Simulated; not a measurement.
# Y2Ag2As2, PBE: a self-consistent calculation at fixed positions

Program: an electronic-structure code (development build), plane waves with its own PAW datasets. The cell is a known structure type with other elements put in, then strained and with its atoms displaced. It was generated, and needn't be a real material.

## Input

Lengths are in Å, energies in eV and positions fractional. Keys for the starting density, mixing and convergence are left out.

```yaml
crystal:
  lattice:
    - [4.56858, 0.007981, 0.012655]
    - [-2.277378, 3.90855, -0.032668]
    - [0.023166, -0.05568, 8.383802]
  atoms:
    - { symbol: "Y", position: [0.052113, 0.985871, 0.999527] }
    - { symbol: "Y", position: [0.012241, 0.030629, 0.498888] }
    - { symbol: Ag, position: [0.33794, 0.682812, 0.728462] }
    - { symbol: Ag, position: [0.645759, 0.29963, 0.252457] }
    - { symbol: As, position: [0.360542, 0.699309, 0.264477] }
    - { symbol: As, position: [0.67547, 0.298674, 0.743284] }
kpoints:
  mp_grid: { grid: [5, 5, 2], shift: [0.5, 0.0, 0.0] }
magnetization:
  spin_polarized: false
scf:
  occupations: { method: gaussian, width: 0.0282 }
  lower_state_search: "off"
hamiltonian:
  pseudopotentials: { kind: paw }
  xc: pbe
basis:
  ecutwfc: 420
```

## Result

- Free energy: -32593.6550 eV per cell, -5432.2758 eV per atom (its zero depends on the PAW datasets)
- Energy extrapolated to zero smearing: -32593.6531 eV per cell
- Valence electrons: 90
- k-points at the start of the run: 26
- Spin: not polarised

Electrons near each atom are the smooth valence density's integral over a sphere (radii in Å: Y 1.40, Ag 1.40, As 1.40). The spheres may overlap, only waves up to 11 Å⁻¹ are summed, and the values aren't ionic charges.

| Atom | Electrons |
|---|---|
| Y 1 | 8.67 |
| Y 2 | 8.73 |
| Ag 3 | 18.18 |
| Ag 4 | 18.20 |
| As 5 | 14.09 |
| As 6 | 14.07 |

Long-wave Fourier components of the smooth valence density, as its integral over the cell times exp(-iG·r), in electrons:

| h k l | d, Å | Re | Im |
|---|---|---|---|
| 0 0 1 | 8.383 | -4.59 | -0.15 |
| 0 0 2 | 4.192 | -39.4 | -2.31 |
| 1 0 0 | 3.951 | -16.6 | -2.11 |
| 1 -1 0 | 3.939 | -18.5 | -0.13 |
| 0 1 0 | 3.912 | -4.55 | -1.33 |
| 1 -1 1 | 3.581 | -4.38 | -7.15 |
| 1 0 -1 | 3.577 | -2.90 | -3.04 |
| 1 0 1 | 3.572 | 6.19 | 3.59 |
| 0 1 -1 | 3.563 | 6.33 | 1.01 |
| 1 -1 -1 | 3.549 | 7.43 | -3.21 |
| 0 1 1 | 3.527 | -3.58 | -1.60 |
| 1 -1 2 | 2.887 | 36.0 | -1.07 |
| 0 1 -2 | 2.879 | 23.3 | -0.47 |
| 1 0 -2 | 2.878 | 34.7 | -3.73 |

This state isn't known to be the ground state.
